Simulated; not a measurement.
# O2LiCr, revPBE0: a self-consistent calculation at fixed positions

Program: an electronic-structure code (development build), plane waves with its own PAW datasets. The cell is strained, with displaced atoms. It was generated, and needn't be a real material.

## Input

Lengths are in Å, energies in eV and positions fractional. Keys for the starting density, mixing and convergence are left out.

```yaml
crystal:
  lattice:
    - [2.859805, -0.068138, -0.028332]
    - [-1.488912, 2.576929, 0.09987]
    - [-0.007641, -1.531139, 4.646676]
  atoms:
    - { symbol: O, position: [0.206879, 0.43357, 0.720509], spin: 0.0 }
    - { symbol: O, position: [0.740988, 0.509223, 0.290973], spin: 0.0 }
    - { symbol: Li, position: [0.044312, 0.01388, 0.990585], spin: 0.0 }
    - { symbol: Cr, position: [0.540514, 0.020058, 0.490657], spin: 3.0 }
kpoints:
  mp_grid: { grid: [5, 5, 2], shift: [0, 0, 0] }
magnetization:
  spin_polarized: true
scf:
  occupations: { method: fermi_dirac }
hamiltonian:
  pseudopotentials: { kind: paw }
  xc: revpbe0
basis:
  ecutwfc: 420
```

## Result

The hybrid ran on the mesh above. Its free energy and density were then corrected to a 7×7×4 mesh, by adding the change that a revPBE run showed between the two meshes.

- Free energy: -4724.6392 eV per cell, -1181.1598 eV per atom (its zero depends on the PAW datasets)
- Valence electrons: 29
- k-points at the start of the run: 26
- Spin: collinear
- Total spin moment of the cell: about 3.0 μB

Electrons near each atom are the smooth valence density's integral over a sphere (radii in Å: O 0.95, Li 1.40, Cr 1.40). The spheres may overlap, only waves up to 11 Å⁻¹ are summed, and the values aren't ionic charges. The spin moments are the program's own, from other spheres that don't overlap.

| Atom | Electrons | Spin moment, μB |
|---|---|---|
| O 1 | 5.86 | 0.04 |
| O 2 | 5.90 | 0.05 |
| Li 3 | 3.40 | 0.00 |
| Cr 4 | 14.69 | 2.26 |

Long-wave Fourier components of the smooth valence density, as the integral over the cell of the density times exp(-iG·r), in electrons:

| h k l | d, Å | Re | Im |
|---|---|---|---|
| 0 0 1 | 4.695 | -11.5 | -0.43 |
| 1 -1 0 | 2.522 | -5.45 | 0.71 |
| 0 1 -1 | 2.467 | -6.42 | 1.18 |
| 0 1 0 | 2.440 | 2.19 | -2.53 |
| 1 0 0 | 2.413 | -5.25 | 1.66 |
| 1 -1 1 | 2.352 | 1.95 | -0.37 |
| 0 0 2 | 2.348 | 2.63 | 1.61 |
| 1 0 -1 | 2.295 | 1.67 | -4.36 |
| 1 -1 -1 | 2.110 | 14.6 | -1.57 |
| 1 0 1 | 2.023 | 13.9 | -0.87 |
| 0 1 -2 | 1.995 | 13.7 | -0.40 |
| 0 1 1 | 1.952 | -2.41 | 0.79 |
| 1 -1 2 | 1.841 | -2.98 | -0.17 |
| 1 0 -2 | 1.829 | -2.56 | 2.05 |

This state isn't known to be the ground state. The atoms' spin moments are those before the correction to the finer mesh. A hybrid can settle in a wrong state on a partly filled d or f shell, so these values are doubtful.
